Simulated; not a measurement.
# O3LaNi, HSE06: a self-consistent calculation at fixed positions

Program: an electronic-structure code (development build), plane waves with its own PAW datasets. The cell is a known structure type with other elements put in, at an estimated volume. It was generated, and needn't be a real material.

## Input

Lengths are in Å, energies in eV and positions fractional. Keys for the starting density, mixing and convergence are left out.

```yaml
crystal:
  lattice:
    - [3.80859913, 0.0, 0.0]
    - [0.0, 3.80859913, 0.0]
    - [0.0, 0.0, 3.80859913]
  atoms:
    - { symbol: O, position: [0.5, 0.5, 0.0], spin: 0.0 }
    - { symbol: O, position: [0.0, 0.5, 0.5], spin: 0.0 }
    - { symbol: O, position: [0.5, 0.0, 0.5], spin: 0.0 }
    - { symbol: La, position: [0.0, 0.0, 0.0], spin: 0.0 }
    - { symbol: Ni, position: [0.5, 0.5, 0.5], spin: 2.0 }
kpoints:
  mp_grid: { grid: [5, 5, 5], shift: [0, 0, 0] }
magnetization:
  spin_polarized: true
scf:
  occupations: { method: fermi_dirac }
hamiltonian:
  pseudopotentials: { kind: paw }
  xc: hse06
basis:
  ecutwfc: 420
```

## Result

- Free energy: -13797.3741 eV per cell, -2759.4748 eV per atom (its zero depends on the PAW datasets)
- Energy extrapolated to zero smearing: -13797.3671 eV per cell
- Valence electrons: 47
- k-points at the start of the run: 10
- Spin: collinear
- Total spin moment of the cell: about -0.1 μB

Electrons near each atom are the smooth valence density's integral over a sphere (radii in Å: O 0.95, La 1.40, Ni 1.38). The spheres may overlap, only waves up to 11 Å⁻¹ are summed, and the values aren't ionic charges. The spin moments are the program's own, from other spheres that don't overlap.

| Atom | Electrons | Spin moment, μB |
|---|---|---|
| O 1 | 5.73 | 0.01 |
| O 2 | 5.73 | 0.01 |
| O 3 | 5.73 | 0.01 |
| La 4 | 8.08 | 0.00 |
| Ni 5 | 18.85 | -0.11 |

Long-wave Fourier components of the smooth valence density, as its integral over the cell times exp(-iG·r), in electrons:

| h k l | d, Å | Re | Im |
|---|---|---|---|
| 0 0 1 | 3.809 | -14.3 | 0.00 |
| 0 1 0 | 3.809 | -14.3 | 0.00 |
| 1 0 0 | 3.809 | -14.3 | 0.00 |
| 0 1 1 | 2.693 | 11.8 | 0.00 |
| 0 1 -1 | 2.693 | 11.8 | 0.00 |
| 1 0 1 | 2.693 | 11.8 | 0.00 |
| 1 0 -1 | 2.693 | 11.8 | 0.00 |
| 1 1 0 | 2.693 | 11.8 | 0.00 |
| 1 -1 0 | 2.693 | 11.8 | 0.00 |
| 1 1 1 | 2.199 | 1.02 | 0.00 |
| 1 1 -1 | 2.199 | 1.02 | 0.00 |
| 1 -1 1 | 2.199 | 1.02 | 0.00 |
| 1 -1 -1 | 2.199 | 1.02 | 0.00 |
| 0 0 2 | 1.904 | 19.6 | 0.00 |

A later search on this cell and these settings reached a state 87 meV per atom lower, so the state above isn't the ground state.
